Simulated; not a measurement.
# Na2Cl2Pt, PBEsol with spin-orbit coupling: a self-consistent calculation at fixed positions

Program: an electronic-structure code (development build), plane waves with its own PAW datasets. The cell is a known structure type with other elements put in, then strained and with its atoms displaced. It was generated, and needn't be a real material.

## Input

Lengths are in Å, energies in eV and positions fractional. Keys for the starting density, mixing and convergence are left out.

```yaml
crystal:
  lattice:
    - [-0.032292, 3.607538, 0.001272]
    - [5.404082, -0.04747, -0.06357]
    - [2.752363, 1.778078, -5.72826]
  atoms:
    - { symbol: Na, position: [0.336554, 0.335658, 0.359666] }
    - { symbol: Na, position: [0.681559, 0.677936, 0.634293] }
    - { symbol: Cl, position: [0.406564, 0.861919, 0.284865] }
    - { symbol: Cl, position: [0.657649, 0.146249, 0.719428] }
    - { symbol: Pt, position: [0.009798, 0.995372, 0.001002] }
kpoints:
  mp_grid: { grid: [5, 4, 3], shift: [0.5, 0.5, 0.5] }
magnetization:
  noncollinear: true
  spin_orbit: true
scf:
  occupations: { method: fermi_dirac }
hamiltonian:
  pseudopotentials: { kind: paw_fr }
  xc: pbesol
basis:
  ecutwfc: 420
```

## Result

- Free energy: -17493.4638 eV per cell, -3498.6928 eV per atom (its zero depends on the PAW datasets)
- Energy extrapolated to zero smearing: -17493.4336 eV per cell
- Valence electrons: 50
- k-points at the start of the run: 30
- Spin: spinor wavefunctions, with every site's spin moment under 0.01 μB

Electrons near each atom are the smooth valence density's integral over a sphere (radii in Å: Na 1.40, Cl 1.28, Pt 1.40). The spheres may overlap, only waves up to 11 Å⁻¹ are summed, and the values aren't ionic charges.

| Atom | Electrons |
|---|---|
| Na 1 | 8.28 |
| Na 2 | 8.31 |
| Cl 3 | 6.38 |
| Cl 4 | 6.36 |
| Pt 5 | 17.06 |

Long-wave Fourier components of the smooth valence density, as its integral over the cell times exp(-iG·r), in electrons:

| h k l | d, Å | Re | Im |
|---|---|---|---|
| 0 0 1 | 5.696 | 2.77 | -0.27 |
| 0 1 1 | 4.926 | 16.2 | 0.20 |
| 0 1 0 | 4.838 | 14.1 | 0.58 |
| 1 0 0 | 3.439 | 0.05 | 0.78 |
| 1 0 1 | 3.438 | 2.74 | 0.32 |
| 0 1 2 | 3.141 | 17.4 | 0.47 |
| 0 1 -1 | 3.073 | 17.7 | -0.33 |
| 1 -1 0 | 3.025 | 17.4 | 0.04 |
| 1 1 1 | 2.976 | 17.3 | 0.17 |
| 0 0 2 | 2.848 | 2.60 | -0.05 |
| 0 2 1 | 2.701 | 28.0 | -0.71 |
| 1 -1 -1 | 2.686 | 2.04 | -0.65 |
| 1 -1 1 | 2.657 | 3.22 | -1.31 |
| 1 1 2 | 2.651 | 1.98 | -0.30 |

This state isn't known to be the ground state.
